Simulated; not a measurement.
# Tl2Fe2F4O4, PBE: a self-consistent calculation at fixed positions

Program: an electronic-structure code (development build), plane waves with its own PAW datasets. The cell is a slab in vacuum. It was generated, and needn't be a real material.

## Input

Lengths are in Å, energies in eV and positions fractional. Keys for the starting density, mixing and convergence are left out.

```yaml
crystal:
  lattice:
    - [5.429511, 0.0, 0.0]
    - [0.05978, 4.82636, 0.0]
    - [0.0, 0.0, 18.307172]
  atoms:
    - { symbol: Tl, position: [0.889502, 0.946186, 0.173475] }
    - { symbol: Tl, position: [0.422114, 0.518493, 0.163076] }
    - { symbol: Fe, position: [0.041557, 0.496371, 0.01094] }
    - { symbol: Fe, position: [0.530288, 0.940563, 0.008658] }
    - { symbol: F, position: [0.033362, 0.254279, 0.296342] }
    - { symbol: F, position: [0.696788, 0.322637, 0.051434] }
    - { symbol: F, position: [0.236503, 0.236429, 0.027291] }
    - { symbol: F, position: [0.592876, 0.235259, 0.299039] }
    - { symbol: O, position: [0.262092, 0.805481, 0.238605] }
    - { symbol: O, position: [0.537153, 0.811591, 0.113297] }
    - { symbol: O, position: [0.090878, 0.656013, 0.108517] }
    - { symbol: O, position: [0.749336, 0.625172, 0.242896] }
kpoints:
  mp_grid: { grid: [4, 4, 1], shift: [0.5, 0.5, 0.0] }
magnetization:
  spin_polarized: false
scf:
  occupations: { method: fermi_dirac }
  lower_state_search: "off"
hamiltonian:
  pseudopotentials: { kind: paw }
  xc: pbe
basis:
  ecutwfc: 420
```

## Result

- Free energy: -37326.2036 eV per cell, -3110.5170 eV per atom (its zero depends on the PAW datasets)
- Energy extrapolated to zero smearing: -37325.7637 eV per cell
- Valence electrons: 110
- k-points at the start of the run: 8
- Spin: not polarised

Electrons near each atom are the smooth valence density's integral over a sphere (radii in Å: Tl 1.40, Fe 1.40, F 0.96, O 0.95). The spheres may overlap, only waves up to 11 Å⁻¹ are summed, and the values aren't ionic charges.

| Atom | Electrons |
|---|---|
| Tl 1 | 11.21 |
| Tl 2 | 11.73 |
| Fe 3 | 16.12 |
| Fe 4 | 15.07 |
| F 5 | 6.38 |
| F 6 | 6.62 |
| F 7 | 6.77 |
| F 8 | 6.38 |
| O 9 | 5.30 |
| O 10 | 5.72 |
| O 11 | 5.58 |
| O 12 | 5.29 |

Long-wave Fourier components of the smooth valence density, as its integral over the cell times exp(-iG·r), in electrons:

| h k l | d, Å | Re | Im |
|---|---|---|---|
| 0 0 1 | 18.307 | 62.9 | -60.5 |
| 0 0 2 | 9.154 | 9.04 | -35.5 |
| 0 0 3 | 6.102 | 19.6 | -4.19 |
| 1 0 0 | 5.429 | -3.21 | 0.95 |
| 1 0 1 | 5.205 | 0.06 | -1.91 |
| 1 0 -1 | 5.205 | -6.90 | -4.39 |
| 0 1 0 | 4.826 | -6.20 | 2.67 |
| 1 0 2 | 4.670 | -2.84 | -2.31 |
| 1 0 -2 | 4.670 | -1.23 | -9.04 |
| 0 1 1 | 4.667 | -0.96 | 9.88 |
| 0 1 -1 | 4.667 | -8.56 | 3.44 |
| 0 0 4 | 4.577 | 28.8 | -13.3 |
| 0 1 2 | 4.269 | 13.4 | -0.43 |
| 0 1 -2 | 4.269 | -17.5 | -8.62 |

This state isn't known to be the ground state.
